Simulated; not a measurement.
# Mo2InO8Rb, a composed functional: a self-consistent calculation at fixed positions

Program: an electronic-structure code (development build), plane waves with its own PAW datasets. The cell is a slab in vacuum. It was generated, and needn't be a real material.

## Input

Lengths are in Å, energies in eV and positions fractional. Keys for the starting density, mixing and convergence are left out.

```yaml
crystal:
  lattice:
    - [9.781582, 0.0, 0.0]
    - [-1.859441, -5.45068, 0.0]
    - [0.0, 0.0, 19.83656123]
  atoms:
    - { symbol: Mo, position: [0.832044, 0.249364, 0.44018495] }
    - { symbol: Mo, position: [0.359712, 0.526086, 0.47948644] }
    - { symbol: In, position: [0.096267, 0.885342, 0.46100158] }
    - { symbol: O, position: [0.649373, 0.172245, 0.49471812] }
    - { symbol: O, position: [0.5302, 0.604508, 0.42850169] }
    - { symbol: Rb, position: [0.756818, 0.728701, 0.56594345] }
    - { symbol: O, position: [0.083258, 0.890105, 0.56139839] }
    - { symbol: O, position: [0.928818, 0.552734, 0.46477753] }
    - { symbol: O, position: [0.931467, 0.036496, 0.46405293] }
    - { symbol: O, position: [0.254123, 0.194445, 0.45489324] }
    - { symbol: O, position: [0.424679, 0.553205, 0.57149831] }
    - { symbol: O, position: [0.257794, 0.734119, 0.45530255] }
kpoints:
  mp_grid: { grid: [2, 4, 1], shift: [0.0, 0.0, 0.0] }
magnetization:
  spin_polarized: false
scf:
  occupations: { method: fermi_dirac, width: 0.0418 }
  lower_state_search: "off"
hamiltonian:
  pseudopotentials: { kind: paw }
  xc:
    exchange: { pbe: { weight: 1.0, kappa: 0.483, mu: 0.2093 } }
    correlation: { pbe: { weight: 1.0, beta: 0.0404 } }
efield:
  axis: 3
  dipole_correction: true
basis:
  ecutwfc: 420
```

## Result

- Free energy: -23283.7399 eV per cell, -1940.3117 eV per atom (its zero depends on the PAW datasets)
- Energy extrapolated to zero smearing: -23283.6874 eV per cell
- Valence electrons: 98
- k-points at the start of the run: 6
- Spin: not polarised

Electrons near each atom are the smooth valence density's integral over a sphere (radii in Å: Mo 1.40, In 1.40, O 0.95, Rb 1.40). The spheres may overlap, only waves up to 11 Å⁻¹ are summed, and the values aren't ionic charges.

| Atom | Electrons |
|---|---|
| Mo 1 | 13.12 |
| Mo 2 | 13.21 |
| In 3 | 12.03 |
| O 4 | 5.38 |
| O 5 | 5.52 |
| Rb 6 | 7.43 |
| O 7 | 5.40 |
| O 8 | 5.72 |
| O 9 | 5.66 |
| O 10 | 5.68 |
| O 11 | 5.48 |
| O 12 | 5.69 |

Long-wave Fourier components of the smooth valence density, as its integral over the cell times exp(-iG·r), in electrons:

| h k l | d, Å | Re | Im |
|---|---|---|---|
| 0 0 1 | 19.837 | -92.2 | -10.2 |
| 0 0 2 | 9.918 | 76.3 | 19.3 |
| 1 0 0 | 9.258 | 8.79 | -4.45 |
| 1 0 1 | 8.389 | -9.69 | 1.57 |
| 1 0 -1 | 8.389 | -7.41 | 8.02 |
| 1 0 2 | 6.768 | 10.2 | 0.48 |
| 1 0 -2 | 6.768 | 5.38 | -11.7 |
| 0 0 3 | 6.612 | -53.9 | -26.6 |
| 1 -1 0 | 5.545 | 10.7 | 2.51 |
| 0 1 0 | 5.451 | -5.15 | 9.14 |
| 1 0 3 | 5.381 | -10.2 | -1.92 |
| 1 0 -3 | 5.381 | -2.65 | 14.7 |
| 1 -1 1 | 5.340 | -7.42 | 2.97 |
| 1 -1 -1 | 5.340 | -11.7 | -7.33 |

This state isn't known to be the ground state.
